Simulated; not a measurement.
# Re2Ga2Si2, r2SCAN: a self-consistent calculation at fixed positions

Program: an electronic-structure code (development build), plane waves with its own PAW datasets. The cell is strained, with displaced atoms. It was generated, and needn't be a real material.

## Input

Lengths are in Å, energies in eV and positions fractional. Keys for the starting density, mixing and convergence are left out.

```yaml
crystal:
  lattice:
    - [3.101817, 0.027076, -0.0406]
    - [0.027076, 3.147961, 0.023432]
    - [-0.102372, 0.059082, 7.940289]
  atoms:
    - { symbol: Re, position: [0.778686, 0.878318, 0.743668] }
    - { symbol: Re, position: [0.187894, 0.335619, 0.251782] }
    - { symbol: Ga, position: [0.313599, 0.233414, 0.873057] }
    - { symbol: Ga, position: [0.760388, 0.781295, 0.08153] }
    - { symbol: Si, position: [0.69948, 0.707493, 0.395278] }
    - { symbol: Si, position: [0.216117, 0.21864, 0.564864] }
kpoints:
  mp_grid: { grid: [6, 6, 3], shift: [0.0, 0.5, 0.0] }
magnetization:
  spin_polarized: false
scf:
  occupations: { method: gaussian, width: 0.1308 }
  lower_state_search: "off"
hamiltonian:
  pseudopotentials: { kind: paw }
  xc: r2scan
basis:
  ecutwfc: 500
```

## Result

- Free energy: -30617.4900 eV per cell, -5102.9150 eV per atom (its zero depends on the PAW datasets)
- Energy extrapolated to zero smearing: -30617.4900 eV per cell
- Valence electrons: 64
- k-points at the start of the run: 54
- Spin: not polarised

Electrons near each atom are the smooth valence density's integral over a sphere (radii in Å: Re 1.40, Ga 1.40, Si 1.40). The spheres may overlap, only waves up to 11 Å⁻¹ are summed, and the values aren't ionic charges.

| Atom | Electrons |
|---|---|
| Re 1 | 14.45 |
| Re 2 | 14.32 |
| Ga 3 | 13.33 |
| Ga 4 | 12.75 |
| Si 5 | 4.30 |
| Si 6 | 4.15 |

Long-wave Fourier components of the smooth valence density, as its integral over the cell times exp(-iG·r), in electrons:

| h k l | d, Å | Re | Im |
|---|---|---|---|
| 0 0 1 | 7.938 | 12.8 | 2.04 |
| 0 0 2 | 3.969 | -14.1 | 1.42 |
| 0 1 0 | 3.147 | 4.59 | -1.65 |
| 1 0 0 | 3.101 | 1.78 | 1.23 |
| 0 1 1 | 2.941 | 1.20 | 11.8 |
| 1 0 -1 | 2.914 | 2.21 | 6.12 |
| 0 1 -1 | 2.911 | 2.79 | -8.76 |
| 1 0 1 | 2.863 | -5.96 | -2.17 |
| 0 0 3 | 2.646 | -4.64 | -2.67 |
| 0 1 2 | 2.485 | 14.0 | 4.00 |
| 1 0 -2 | 2.475 | -17.5 | 7.70 |
| 0 1 -2 | 2.448 | -15.0 | 6.37 |
| 1 0 2 | 2.413 | 10.9 | -0.04 |
| 1 1 0 | 2.228 | -23.4 | 9.34 |

This state isn't known to be the ground state.
